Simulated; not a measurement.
# GeCu2Se4Cd, a composed functional: a self-consistent calculation at fixed positions

Program: an electronic-structure code (development build), plane waves with its own PAW datasets. The cell is a slab in vacuum. It was generated, and needn't be a real material.

## Input

Lengths are in Å, energies in eV and positions fractional. Keys for the starting density, mixing and convergence are left out.

```yaml
crystal:
  lattice:
    - [5.717898, 0.0, 0.0]
    - [2.908253, 6.315997, 0.0]
    - [0.0, 0.0, 21.41755729]
  atoms:
    - { symbol: Ge, position: [0.416409, 0.188189, 0.512287] }
    - { symbol: Cu, position: [0.645037, 0.616205, 0.45949106] }
    - { symbol: Cu, position: [0.065311, 0.847974, 0.56084562] }
    - { symbol: Se, position: [0.280188, 0.95487, 0.48277177] }
    - { symbol: Se, position: [0.993517, 0.517584, 0.53094871] }
    - { symbol: Se, position: [0.629652, 0.15016, 0.60312935] }
    - { symbol: Se, position: [0.55644, 0.361347, 0.42635873] }
    - { symbol: Cd, position: [0.956869, 0.038244, 0.39687066] }
kpoints:
  mp_grid: { grid: [4, 3, 1], shift: [0.0, 0.0, 0.0] }
magnetization:
  spin_polarized: false
scf:
  occupations: { method: fermi_dirac }
  lower_state_search: "off"
hamiltonian:
  pseudopotentials: { kind: paw }
  xc: { exchange: { b88: 0.88, rpbe: 0.12 }, correlation: pbe }
efield:
  axis: 3
  dipole_correction: true
basis:
  ecutwfc: 420
```

## Result

- Free energy: -47760.8973 eV per cell, -5970.1122 eV per atom (its zero depends on the PAW datasets)
- Energy extrapolated to zero smearing: -47760.8503 eV per cell
- Valence electrons: 136
- k-points at the start of the run: 7
- Spin: not polarised

Electrons near each atom are the smooth valence density's integral over a sphere (radii in Å: Ge 1.40, Cu 1.40, Se 1.40, Cd 1.40). The spheres may overlap, only waves up to 11 Å⁻¹ are summed, and the values aren't ionic charges.

| Atom | Electrons |
|---|---|
| Ge 1 | 13.26 |
| Cu 2 | 18.68 |
| Cu 3 | 18.24 |
| Se 4 | 15.32 |
| Se 5 | 14.97 |
| Se 6 | 14.97 |
| Se 7 | 15.19 |
| Cd 8 | 18.72 |

Long-wave Fourier components of the smooth valence density, as its integral over the cell times exp(-iG·r), in electrons:

| h k l | d, Å | Re | Im |
|---|---|---|---|
| 0 0 1 | 21.418 | -124 | -4.67 |
| 0 0 2 | 10.709 | 90.9 | 7.50 |
| 0 0 3 | 7.139 | -49.9 | -7.51 |
| 0 1 0 | 6.316 | 17.6 | -6.92 |
| 0 1 1 | 6.058 | -15.0 | 5.88 |
| 0 1 -1 | 6.058 | -11.3 | 1.76 |
| 0 1 2 | 5.440 | 5.84 | -0.95 |
| 0 1 -2 | 5.440 | -1.76 | 8.49 |
| 0 0 4 | 5.354 | 13.4 | 4.99 |
| 1 1 0 | 5.224 | 23.1 | 7.36 |
| 1 0 0 | 5.194 | 0.04 | 7.28 |
| 1 1 1 | 5.075 | -31.7 | -15.6 |
| 1 1 -1 | 5.075 | -2.52 | 8.27 |
| 1 0 1 | 5.048 | 4.56 | -3.08 |

This state isn't known to be the ground state.
